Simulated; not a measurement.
# NZnLi, PBE: a self-consistent calculation at fixed positions

Program: an electronic-structure code (development build), plane waves with its own PAW datasets. The cell matches entry 1528616 of the Crystallography Open Database, at 1.029 times its volume per atom.

## Input

Lengths are in Å, energies in eV and positions fractional. Keys for the starting density, mixing and convergence are left out.

```yaml
crystal:
  lattice:
    - [0.0, 2.461867, 2.461867]
    - [2.461867, 0.0, 2.461867]
    - [2.461867, 2.461867, 0.0]
  atoms:
    - { symbol: "N", position: [0.0, 0.0, 0.0] }
    - { symbol: Zn, position: [0.75, 0.75, 0.75] }
    - { symbol: Li, position: [0.25, 0.25, 0.25] }
kpoints:
  mp_grid: { grid: [6, 6, 6], shift: [0.0, 0.0, 0.0] }
magnetization:
  spin_polarized: false
scf:
  occupations: { method: fermi_dirac }
  lower_state_search: "off"
hamiltonian:
  pseudopotentials: { kind: paw }
  xc: pbe
basis:
  ecutwfc: 420
```

## Result

- Free energy: -3908.4991 eV per cell, -1302.8330 eV per atom (its zero depends on the PAW datasets)
- Energy extrapolated to zero smearing: -3908.4986 eV per cell
- Valence electrons: 20
- k-points at the start of the run: 16
- Spin: not polarised

Electrons near each atom are the smooth valence density's integral over a sphere (radii in Å: N 1.02, Zn 1.40, Li 1.40). The spheres may overlap, only waves up to 11 Å⁻¹ are summed, and the values aren't ionic charges.

| Atom | Electrons |
|---|---|
| N 1 | 4.80 |
| Zn 2 | 11.58 |
| Li 3 | 3.67 |

Long-wave Fourier components of the smooth valence density, as its integral over the cell times exp(-iG·r), in electrons:

| h k l | d, Å | Re | Im |
|---|---|---|---|
| 0 0 1 | 2.843 | 3.33 | 6.34 |
| 0 1 0 | 2.843 | 3.33 | 6.34 |
| 1 0 0 | 2.843 | 3.33 | 6.34 |
| 1 1 1 | 2.843 | 3.33 | -6.34 |
| 0 1 1 | 2.462 | -6.36 | 0.00 |
| 1 0 1 | 2.462 | -6.36 | 0.00 |
| 1 1 0 | 2.462 | -6.36 | 0.00 |
| 0 1 -1 | 1.741 | 8.51 | 0.00 |
| 1 0 -1 | 1.741 | 8.51 | 0.00 |
| 1 1 2 | 1.741 | 8.51 | 0.00 |
| 1 2 1 | 1.741 | 8.51 | 0.00 |
| 1 -1 0 | 1.741 | 8.51 | 0.00 |
| 2 1 1 | 1.741 | 8.51 | 0.00 |
| 0 1 2 | 1.485 | 0.93 | -3.59 |

This state isn't known to be the ground state.
